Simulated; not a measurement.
# Pt4Zr4Ge4H, r2SCAN: a self-consistent calculation at fixed positions

Program: an electronic-structure code (development build), plane waves with its own PAW datasets. The cell is a crystal's, with a point defect. It was generated, and needn't be a real material.

## Input

Lengths are in Å, energies in eV and positions fractional. Keys for the starting density, mixing and convergence are left out.

```yaml
crystal:
  lattice:
    - [6.894003, 0.023417, -0.015759]
    - [0.013981, 4.054217, 0.019645]
    - [-0.018142, 0.037879, 7.83876]
  atoms:
    - { symbol: Pt, position: [0.121269, 0.225038, 0.064414] }
    - { symbol: Pt, position: [0.364859, 0.715388, 0.554012] }
    - { symbol: Pt, position: [0.630075, 0.197752, 0.448644] }
    - { symbol: Pt, position: [0.865698, 0.759987, 0.929279] }
    - { symbol: Zr, position: [0.037509, 0.275822, 0.692705] }
    - { symbol: Zr, position: [0.481954, 0.736732, 0.175193] }
    - { symbol: Zr, position: [0.545625, 0.244812, 0.80933] }
    - { symbol: Zr, position: [0.97183, 0.744321, 0.326103] }
    - { symbol: Ge, position: [0.240594, 0.253031, 0.389115] }
    - { symbol: Ge, position: [0.248207, 0.762569, 0.879372] }
    - { symbol: Ge, position: [0.746203, 0.247197, 0.119961] }
    - { symbol: Ge, position: [0.725684, 0.756667, 0.636587] }
    - { symbol: H, position: [0.560422, 0.298949, 0.213111] }
kpoints:
  mp_grid: { grid: [3, 5, 3], shift: [0.5, 0.5, 0.0] }
magnetization:
  spin_polarized: false
scf:
  occupations: { method: fermi_dirac }
  lower_state_search: "off"
hamiltonian:
  pseudopotentials: { kind: paw }
  xc: r2scan
total_charge: -1
basis:
  ecutwfc: 500
```

## Result

- Free energy: -84147.5374 eV per cell, -6472.8875 eV per atom (its zero depends on the PAW datasets)
- Energy extrapolated to zero smearing: -84147.4254 eV per cell
- Valence electrons: 178
- k-points at the start of the run: 23
- Spin: not polarised

Electrons near each atom are the smooth valence density's integral over a sphere (radii in Å: Pt 1.40, Zr 1.40, Ge 1.40, H 0.66). The spheres may overlap, only waves up to 11 Å⁻¹ are summed, and the values aren't ionic charges.

| Atom | Electrons |
|---|---|
| Pt 1 | 17.15 |
| Pt 2 | 17.23 |
| Pt 3 | 17.22 |
| Pt 4 | 17.22 |
| Zr 5 | 9.97 |
| Zr 6 | 10.09 |
| Zr 7 | 10.04 |
| Zr 8 | 9.93 |
| Ge 9 | 13.34 |
| Ge 10 | 13.28 |
| Ge 11 | 13.58 |
| Ge 12 | 13.51 |
| H 13 | 0.82 |

Long-wave Fourier components of the smooth valence density, as its integral over the cell times exp(-iG·r), in electrons:

| h k l | d, Å | Re | Im |
|---|---|---|---|
| 0 0 1 | 7.838 | -0.44 | 2.48 |
| 1 0 0 | 6.894 | -1.45 | 1.92 |
| 1 0 -1 | 5.189 | 25.4 | 3.45 |
| 1 0 1 | 5.165 | 22.4 | 2.29 |
| 0 1 0 | 4.054 | 3.53 | -0.12 |
| 0 0 2 | 3.919 | 19.3 | 0.16 |
| 0 1 1 | 3.615 | -20.4 | -1.19 |
| 0 1 -1 | 3.587 | 24.6 | 2.09 |
| 1 1 0 | 3.505 | 0.34 | 2.51 |
| 1 -1 0 | 3.484 | -0.11 | 6.35 |
| 2 0 0 | 3.447 | -19.0 | -8.72 |
| 1 0 -2 | 3.414 | -14.0 | -8.95 |
| 1 0 2 | 3.400 | 12.3 | 0.89 |
| 1 1 1 | 3.207 | 2.79 | -7.71 |

This state isn't known to be the ground state.
